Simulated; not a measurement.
# Eu2BiSbRb2O6, PBE: a self-consistent calculation at fixed positions

Program: an electronic-structure code (development build), plane waves with its own PAW datasets. The cell is a crystal's, with a point defect. It was generated, and needn't be a real material.

## Input

Lengths are in Å, energies in eV and positions fractional. Keys for the starting density, mixing and convergence are left out.

```yaml
crystal:
  lattice:
    - [0.005617, 4.227963, -0.02575]
    - [6.934959, -2.104626, 0.056781]
    - [1.910554, 0.049246, -7.578474]
  atoms:
    - { symbol: Eu, position: [0.648877, 0.292065, 0.92039], spin: 7.0 }
    - { symbol: Eu, position: [0.32798, 0.702323, 0.062967], spin: 7.0 }
    - { symbol: Bi, position: [0.005609, 0.016187, 0.219119] }
    - { symbol: Sb, position: [0.000762, 0.968449, 0.784144] }
    - { symbol: Rb, position: [0.363008, 0.70237, 0.564346] }
    - { symbol: Rb, position: [0.617851, 0.320582, 0.442501] }
    - { symbol: O, position: [0.795955, 0.607562, 0.886963] }
    - { symbol: O, position: [0.141912, 0.331808, 0.131768] }
    - { symbol: O, position: [0.491408, 0.957257, 0.796277] }
    - { symbol: O, position: [0.53301, 0.01374, 0.226326] }
    - { symbol: O, position: [0.146221, 0.301749, 0.748978] }
    - { symbol: O, position: [0.840364, 0.67529, 0.281334] }
kpoints:
  mp_grid: { grid: [5, 3, 3], shift: [0.0, 0.0, 0.0] }
magnetization:
  spin_polarized: true
scf:
  occupations: { method: fermi_dirac, width: 0.012 }
hamiltonian:
  pseudopotentials: { kind: paw }
  xc: pbe
total_charge: 2
basis:
  ecutwfc: 420
```

## Result

- Free energy: -46376.3982 eV per cell, -3864.6998 eV per atom (its zero depends on the PAW datasets)
- Energy extrapolated to zero smearing: -46376.3945 eV per cell
- Valence electrons: 116
- k-points at the start of the run: 23
- Spin: collinear
- Total spin moment of the cell: about 11.7 μB

Electrons near each atom are the smooth valence density's integral over a sphere (radii in Å: Eu 1.40, Bi 1.40, Sb 1.40, Rb 1.40, O 0.95). The spheres may overlap, only waves up to 11 Å⁻¹ are summed, and the values aren't ionic charges. The spin moments are the program's own, from other spheres that don't overlap.

| Atom | Electrons | Spin moment, μB |
|---|---|---|
| Eu 1 | 14.67 | 5.98 |
| Eu 2 | 14.57 | 6.20 |
| Bi 3 | 12.90 | -0.01 |
| Sb 4 | 12.98 | -0.02 |
| Rb 5 | 7.46 | 0.00 |
| Rb 6 | 7.47 | -0.01 |
| O 7 | 5.54 | -0.20 |
| O 8 | 5.54 | -0.16 |
| O 9 | 5.65 | -0.07 |
| O 10 | 5.66 | -0.01 |
| O 11 | 5.51 | -0.18 |
| O 12 | 5.48 | -0.25 |

Long-wave Fourier components of the smooth valence density, as its integral over the cell times exp(-iG·r), in electrons:

| h k l | d, Å | Re | Im |
|---|---|---|---|
| 0 0 1 | 7.590 | 27.9 | 1.35 |
| 0 1 0 | 6.738 | 11.3 | 0.83 |
| 0 1 1 | 5.767 | 5.92 | -0.96 |
| 0 1 -1 | 4.531 | -5.38 | -0.68 |
| 1 -1 0 | 4.034 | -0.72 | -1.46 |
| 1 0 0 | 4.033 | 0.67 | 0.16 |
| 0 0 2 | 3.795 | -14.8 | 4.94 |
| 0 1 2 | 3.706 | -17.6 | 0.41 |
| 1 0 1 | 3.691 | -1.62 | -2.01 |
| 1 -1 -1 | 3.654 | -9.36 | 0.63 |
| 1 -1 1 | 3.477 | -1.49 | 0.92 |
| 1 0 -1 | 3.445 | 2.47 | 0.58 |
| 0 2 1 | 3.394 | -16.1 | -1.33 |
| 0 2 0 | 3.369 | -6.95 | 2.43 |

This state isn't known to be the ground state.
